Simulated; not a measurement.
# TlS2Ni2, a composed functional: a self-consistent calculation at fixed positions

Program: an electronic-structure code (development build), plane waves with its own PAW datasets. The cell is a known structure type with other elements put in, at an estimated volume. It was generated, and needn't be a real material.

## Input

Lengths are in Å, energies in eV and positions fractional. Keys for the starting density, mixing and convergence are left out.

```yaml
crystal:
  lattice:
    - [0.0, 3.70233696, 0.0]
    - [3.70233696, 0.0, 0.0]
    - [1.85116798, 1.85116798, -6.493681]
  atoms:
    - { symbol: Tl, position: [0.0, 0.0, 0.0] }
    - { symbol: S, position: [0.3537, 0.3537, 0.2926] }
    - { symbol: S, position: [0.6463, 0.6463, 0.7074] }
    - { symbol: Ni, position: [0.75, 0.25, 0.5] }
    - { symbol: Ni, position: [0.25, 0.75, 0.5] }
kpoints:
  mp_grid: { grid: [5, 5, 3], shift: [0.5, 0.5, 0.5] }
magnetization:
  spin_polarized: false
scf:
  occupations: { method: cold, width: 0.0196 }
  lower_state_search: "off"
hamiltonian:
  pseudopotentials: { kind: paw }
  xc: { exchange: rpw86, correlation: pbe }
basis:
  ecutwfc: 420
```

## Result

- Free energy: -25094.8147 eV per cell, -5018.9629 eV per atom (its zero depends on the PAW datasets)
- Energy extrapolated to zero smearing: -25094.8151 eV per cell
- Valence electrons: 61
- k-points at the start of the run: 24
- Spin: not polarised

Electrons near each atom are the smooth valence density's integral over a sphere (radii in Å: Tl 1.40, S 1.32, Ni 1.38). The spheres may overlap, only waves up to 11 Å⁻¹ are summed, and the values aren't ionic charges.

| Atom | Electrons |
|---|---|
| Tl 1 | 11.22 |
| S 2 | 5.48 |
| S 3 | 5.48 |
| Ni 4 | 17.96 |
| Ni 5 | 17.96 |

Long-wave Fourier components of the smooth valence density, as its integral over the cell times exp(-iG·r), in electrons:

| h k l | d, Å | Re | Im |
|---|---|---|---|
| 0 0 1 | 6.494 | -25.2 | 0.00 |
| 0 1 0 | 3.561 | 4.02 | 0.00 |
| 0 1 1 | 3.561 | 4.02 | 0.00 |
| 1 0 0 | 3.561 | 4.02 | 0.00 |
| 1 0 1 | 3.561 | 4.02 | 0.00 |
| 0 0 2 | 3.247 | 30.6 | 0.00 |
| 0 1 2 | 2.814 | 10.7 | 0.00 |
| 0 1 -1 | 2.814 | 10.7 | 0.00 |
| 1 0 2 | 2.814 | 10.7 | 0.00 |
| 1 0 -1 | 2.814 | 10.7 | 0.00 |
| 1 1 1 | 2.618 | -15.5 | 0.00 |
| 1 -1 0 | 2.618 | -15.5 | 0.00 |
| 1 1 0 | 2.428 | 28.7 | 0.00 |
| 1 1 2 | 2.428 | 28.7 | 0.00 |

This state isn't known to be the ground state.
